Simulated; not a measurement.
# Hf3Pt3NaBeH3, r2SCAN: a self-consistent calculation at fixed positions

Program: an electronic-structure code (development build), plane waves with its own PAW datasets. The cell is a stack of two films. It was generated, and needn't be a real material.

## Input

Lengths are in Å, energies in eV and positions fractional. Keys for the starting density, mixing and convergence are left out.

```yaml
crystal:
  lattice:
    - [3.262388, 0.051268, -0.0185]
    - [-0.051268, -3.403678, 0.01259]
    - [-0.074743, -0.050867, 12.983978]
  atoms:
    - { symbol: Hf, position: [0.053443, 0.823096, 0.179862] }
    - { symbol: Hf, position: [0.060702, 0.86285, 0.427913] }
    - { symbol: Hf, position: [0.051343, 0.833436, 0.672049] }
    - { symbol: Pt, position: [0.586169, 0.32345, 0.063184] }
    - { symbol: Pt, position: [0.587409, 0.359876, 0.297294] }
    - { symbol: Pt, position: [0.593993, 0.347638, 0.532446] }
    - { symbol: Na, position: [0.824209, 0.067626, 0.932984] }
    - { symbol: Be, position: [0.32464, 0.598136, 0.804214] }
    - { symbol: H, position: [0.804402, 0.562811, 0.799212] }
    - { symbol: H, position: [0.325583, 0.574727, 0.927577] }
    - { symbol: H, position: [0.329779, 0.068372, 0.79974] }
kpoints:
  mp_grid: { grid: [6, 5, 2], shift: [0.0, 0.5, 0.0] }
magnetization:
  spin_polarized: false
scf:
  occupations: { method: fermi_dirac, width: 0.0847 }
  lower_state_search: "off"
hamiltonian:
  pseudopotentials: { kind: paw }
  xc: r2scan
basis:
  ecutwfc: 500
```

## Result

- Free energy: -86441.4210 eV per cell, -7858.3110 eV per atom (its zero depends on the PAW datasets)
- Energy extrapolated to zero smearing: -86441.3532 eV per cell
- Valence electrons: 146
- k-points at the start of the run: 32
- Spin: not polarised

Electrons near each atom are the smooth valence density's integral over a sphere (radii in Å: Hf 1.40, Pt 1.40, Na 1.40, Be 1.31, H 0.66). The spheres may overlap, only waves up to 11 Å⁻¹ are summed, and the values aren't ionic charges.

| Atom | Electrons |
|---|---|
| Hf 1 | 24.05 |
| Hf 2 | 24.11 |
| Hf 3 | 24.11 |
| Pt 4 | 17.22 |
| Pt 5 | 17.24 |
| Pt 6 | 17.25 |
| Na 7 | 9.10 |
| Be 8 | 2.63 |
| H 9 | 0.71 |
| H 10 | 0.66 |
| H 11 | 0.70 |

Long-wave Fourier components of the smooth valence density, as its integral over the cell times exp(-iG·r), in electrons:

| h k l | d, Å | Re | Im |
|---|---|---|---|
| 0 0 1 | 12.983 | -19.9 | -23.9 |
| 0 0 2 | 6.492 | 2.52 | -19.1 |
| 0 0 3 | 4.328 | 0.97 | -7.28 |
| 0 1 0 | 3.402 | 14.8 | 15.1 |
| 0 1 1 | 3.297 | -6.07 | -7.83 |
| 0 1 -1 | 3.285 | 0.70 | -17.8 |
| 1 0 0 | 3.261 | 24.1 | 4.96 |
| 0 0 4 | 3.246 | -2.87 | 26.9 |
| 1 0 -1 | 3.171 | -12.3 | 4.07 |
| 1 0 1 | 3.155 | -8.37 | 12.7 |
| 0 1 2 | 3.023 | 7.80 | -18.8 |
| 0 1 -2 | 3.005 | -11.9 | -21.7 |
| 1 0 -2 | 2.927 | -10.2 | 18.1 |
| 1 0 2 | 2.901 | -18.5 | 4.61 |

This state isn't known to be the ground state.
